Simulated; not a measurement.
# Li7F8, PBE: a self-consistent calculation at fixed positions

Program: an electronic-structure code (development build), plane waves with its own PAW datasets. The cell is a crystal's, with a point defect. It was generated, and needn't be a real material.

## Input

Lengths are in Å, energies in eV and positions fractional. Keys for the starting density, mixing and convergence are left out.

```yaml
crystal:
  lattice:
    - [0.0, 4.00647718, 4.00647718]
    - [4.00647718, 0.0, 4.00647718]
    - [4.00647718, 4.00647718, 0.0]
  atoms:
    - { symbol: Li, position: [0.0, 0.0, 0.5] }
    - { symbol: Li, position: [0.0, 0.5, 0.0] }
    - { symbol: Li, position: [0.0, 0.5, 0.5] }
    - { symbol: Li, position: [0.5, 0.0, 0.0] }
    - { symbol: Li, position: [0.5, 0.0, 0.5] }
    - { symbol: Li, position: [0.5, 0.5, 0.0] }
    - { symbol: Li, position: [0.5, 0.5, 0.5] }
    - { symbol: F, position: [0.25, 0.25, 0.25] }
    - { symbol: F, position: [0.25, 0.25, 0.75], spin: 0.1667 }
    - { symbol: F, position: [0.25, 0.75, 0.25], spin: 0.1667 }
    - { symbol: F, position: [0.25, 0.75, 0.75], spin: 0.1667 }
    - { symbol: F, position: [0.75, 0.25, 0.25], spin: 0.1667 }
    - { symbol: F, position: [0.75, 0.25, 0.75], spin: 0.1667 }
    - { symbol: F, position: [0.75, 0.75, 0.25], spin: 0.1667 }
    - { symbol: F, position: [0.75, 0.75, 0.75] }
kpoints:
  mp_grid: { grid: [4, 4, 4], shift: [0.0, 0.0, 0.0] }
magnetization:
  spin_polarized: true
scf:
  occupations: { method: fermi_dirac, width: 0.0159 }
hamiltonian:
  pseudopotentials: { kind: paw }
  xc: pbe
basis:
  ecutwfc: 420
```

## Result

- Free energy: -7917.8652 eV per cell, -527.8577 eV per atom (its zero depends on the PAW datasets)
- Energy extrapolated to zero smearing: -7917.8611 eV per cell
- Valence electrons: 77
- k-points at the start of the run: 8
- Spin: collinear
- Total spin moment of the cell: about 1.0 μB

Electrons near each atom are the smooth valence density's integral over a sphere (radii in Å: Li 1.40, F 0.96). The spheres may overlap, only waves up to 11 Å⁻¹ are summed, and the values aren't ionic charges. The spin moments are the program's own, from other spheres that don't overlap.

| Atom | Electrons | Spin moment, μB |
|---|---|---|
| Li 1 | 3.66 | 0.00 |
| Li 2 | 3.66 | 0.00 |
| Li 3 | 3.66 | 0.00 |
| Li 4 | 3.66 | 0.00 |
| Li 5 | 3.66 | 0.00 |
| Li 6 | 3.66 | 0.00 |
| Li 7 | 3.71 | 0.00 |
| F 8 | 6.75 | 0.03 |
| F 9 | 6.68 | 0.15 |
| F 10 | 6.68 | 0.15 |
| F 11 | 6.68 | 0.15 |
| F 12 | 6.68 | 0.15 |
| F 13 | 6.68 | 0.15 |
| F 14 | 6.68 | 0.15 |
| F 15 | 6.75 | 0.03 |

Long-wave Fourier components of the smooth valence density, as its integral over the cell times exp(-iG·r), in electrons:

| h k l | d, Å | Re | Im |
|---|---|---|---|
| 0 0 1 | 4.626 | -2.23 | 0.00 |
| 0 1 0 | 4.626 | -2.23 | 0.00 |
| 1 0 0 | 4.626 | -2.23 | 0.00 |
| 1 1 1 | 4.626 | -2.23 | 0.00 |
| 0 1 1 | 4.006 | -2.16 | 0.00 |
| 1 0 1 | 4.006 | -2.16 | 0.00 |
| 1 1 0 | 4.006 | -2.16 | 0.00 |
| 0 1 -1 | 2.833 | -1.74 | 0.00 |
| 1 0 -1 | 2.833 | -1.74 | 0.00 |
| 1 1 2 | 2.833 | -1.74 | 0.00 |
| 1 2 1 | 2.833 | -1.74 | 0.00 |
| 1 -1 0 | 2.833 | -1.74 | 0.00 |
| 2 1 1 | 2.833 | -1.74 | 0.00 |
| 0 1 2 | 2.416 | -1.65 | 0.00 |

This state isn't known to be the ground state.
